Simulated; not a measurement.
# Mn4Dy4, PBE +U: a self-consistent calculation at fixed positions

Program: an electronic-structure code (development build), plane waves with its own PAW datasets. The cell is a known structure type with other elements put in, at an estimated volume. It was generated, and needn't be a real material.

## Input

Lengths are in Å, energies in eV and positions fractional. Keys for the starting density, mixing and convergence are left out.

```yaml
crystal:
  lattice:
    - [7.170762, 0.0, 0.0]
    - [0.0, 4.23494391, 0.0]
    - [0.0, 0.0, 5.55452807]
  atoms:
    - { symbol: Mn, position: [0.027, 0.25, 0.615], spin: 4.5 }
    - { symbol: Mn, position: [0.473, 0.75, 0.115], spin: 4.5 }
    - { symbol: Mn, position: [0.527, 0.25, 0.885], spin: 4.5 }
    - { symbol: Mn, position: [0.973, 0.75, 0.385], spin: 4.5 }
    - { symbol: Dy, position: [0.181, 0.25, 0.128], spin: 5.0 }
    - { symbol: Dy, position: [0.319, 0.75, 0.628], spin: 5.0 }
    - { symbol: Dy, position: [0.681, 0.25, 0.372], spin: 5.0 }
    - { symbol: Dy, position: [0.819, 0.75, 0.872], spin: 5.0 }
kpoints:
  mp_grid: { grid: [3, 4, 3], shift: [0.5, 0.0, 0.0] }
magnetization:
  spin_polarized: true
scf:
  occupations: { method: fermi_dirac, width: 0.1336 }
hamiltonian:
  pseudopotentials: { kind: paw }
  xc: pbe
  hubbard:
    projectors: all-electron-ortho-atomic
    sites:
      - { species: Dy, l: f, u_eff: 7.18 }
      - { species: Mn, l: d, u_eff: 5.54 }
basis:
  ecutwfc: 420
```

## Result

- Free energy: -58002.3435 eV per cell, -7250.2929 eV per atom (its zero depends on the PAW datasets)
- Energy extrapolated to zero smearing: -58002.1087 eV per cell
- Valence electrons: 140
- k-points at the start of the run: 12
- Spin: collinear
- Total spin moment of the cell: about 6.8 μB

Electrons near each atom are the smooth valence density's integral over a sphere (radii in Å: Mn 1.40, Dy 1.40). The spheres may overlap, only waves up to 11 Å⁻¹ are summed, and the values aren't ionic charges. The spin moments are the program's own, from other spheres that don't overlap.

| Atom | Electrons | Spin moment, μB |
|---|---|---|
| Mn 1 | 14.37 | -4.05 |
| Mn 2 | 14.37 | -4.05 |
| Mn 3 | 14.37 | -4.05 |
| Mn 4 | 14.37 | -4.05 |
| Dy 5 | 17.91 | 5.38 |
| Dy 6 | 17.91 | 5.38 |
| Dy 7 | 17.91 | 5.38 |
| Dy 8 | 17.91 | 5.38 |

Long-wave Fourier components of the smooth valence density, as its integral over the cell times exp(-iG·r), in electrons:

| h k l | d, Å | Re | Im |
|---|---|---|---|
| 1 0 1 | 4.391 | -18.5 | 0.00 |
| 1 0 -1 | 4.391 | -18.5 | 0.00 |
| 2 0 0 | 3.585 | 6.48 | 0.00 |
| 0 1 1 | 3.368 | -9.92 | 0.00 |
| 0 1 -1 | 3.368 | 9.92 | 0.00 |
| 1 1 1 | 3.048 | -26.5 | 0.00 |
| 1 1 -1 | 3.048 | -26.5 | 0.00 |
| 1 -1 1 | 3.048 | 26.5 | 0.00 |
| 1 -1 -1 | 3.048 | 26.5 | 0.00 |
| 2 0 1 | 3.012 | -18.5 | 0.00 |
| 2 0 -1 | 3.012 | 18.5 | 0.00 |
| 0 0 2 | 2.777 | 3.13 | 0.00 |
| 2 1 0 | 2.736 | -48.2 | 0.00 |
| 2 -1 0 | 2.736 | 48.2 | 0.00 |

This state isn't known to be the ground state. An open f shell has many self-consistent states, and a run often ends in a higher one.
